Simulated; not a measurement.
# Pb2W2O8, a composed functional: a self-consistent calculation at fixed positions

Program: an electronic-structure code (development build), plane waves with its own PAW datasets. The cell is a slab in vacuum. It was generated, and needn't be a real material.

## Input

Lengths are in Å, energies in eV and positions fractional. Keys for the starting density, mixing and convergence are left out.

```yaml
crystal:
  lattice:
    - [7.080851, 0.0, 0.0]
    - [0.111365, -7.717842, 0.0]
    - [0.0, 0.0, 16.150901]
  atoms:
    - { symbol: Pb, position: [0.853659, 0.445883, 0.070489] }
    - { symbol: Pb, position: [0.353634, 0.203759, 0.075554] }
    - { symbol: W, position: [0.853512, 0.944909, 0.070586] }
    - { symbol: W, position: [0.358925, 0.694251, 0.075904] }
    - { symbol: O, position: [0.000407, 0.133506, 0.05723] }
    - { symbol: O, position: [0.58312, 0.646098, 0.110423] }
    - { symbol: O, position: [0.946174, 0.762197, 0.022569] }
    - { symbol: O, position: [0.650672, 0.231329, 0.166622] }
    - { symbol: O, position: [0.215037, 0.505915, 0.084791] }
    - { symbol: O, position: [0.634315, 0.993058, 0.030322] }
    - { symbol: O, position: [0.265709, 0.88024, 0.127239] }
    - { symbol: O, position: [0.841124, 0.889299, 0.18286] }
kpoints:
  mp_grid: { grid: [3, 3, 1], shift: [0.5, 0.5, 0.0] }
magnetization:
  spin_polarized: false
scf:
  occupations: { method: fermi_dirac }
  lower_state_search: "off"
hamiltonian:
  pseudopotentials: { kind: paw }
  xc: { exchange: { slater: 0.55, rpbe: 0.45 }, correlation: pbe }
basis:
  ecutwfc: 420
```

## Result

- Free energy: -48240.8118 eV per cell, -4020.0676 eV per atom (its zero depends on the PAW datasets)
- Energy extrapolated to zero smearing: -48240.6809 eV per cell
- Valence electrons: 104
- k-points at the start of the run: 5
- Spin: not polarised

Electrons near each atom are the smooth valence density's integral over a sphere (radii in Å: Pb 1.40, W 1.40, O 0.95). The spheres may overlap, only waves up to 11 Å⁻¹ are summed, and the values aren't ionic charges.

| Atom | Electrons |
|---|---|
| Pb 1 | 11.70 |
| Pb 2 | 11.73 |
| W 3 | 14.18 |
| W 4 | 13.66 |
| O 5 | 5.69 |
| O 6 | 5.73 |
| O 7 | 5.76 |
| O 8 | 5.27 |
| O 9 | 5.70 |
| O 10 | 5.77 |
| O 11 | 5.64 |
| O 12 | 5.52 |

Long-wave Fourier components of the smooth valence density, as the integral over the cell of the density times exp(-iG·r), in electrons:

| h k l | d, Å | Re | Im |
|---|---|---|---|
| 0 0 1 | 16.151 | 85.0 | -50.0 |
| 0 0 2 | 8.075 | 42.2 | -73.1 |
| 0 1 0 | 7.718 | 9.82 | 8.34 |
| 1 0 0 | 7.080 | 2.60 | 7.80 |
| 0 1 1 | 6.964 | 10.2 | 2.04 |
| 0 1 -1 | 6.964 | 3.18 | 11.6 |
| 1 0 1 | 6.484 | 7.65 | 5.93 |
| 1 0 -1 | 6.484 | -0.67 | 2.81 |
| 0 1 2 | 5.580 | 6.23 | -0.31 |
| 0 1 -2 | 5.580 | -3.46 | 7.16 |
| 0 0 3 | 5.384 | 2.99 | -65.4 |
| 1 0 2 | 5.324 | 7.28 | 1.07 |
| 1 0 -2 | 5.324 | 4.34 | -2.61 |
| 1 1 0 | 5.255 | 4.82 | 10.5 |

This state isn't known to be the ground state.
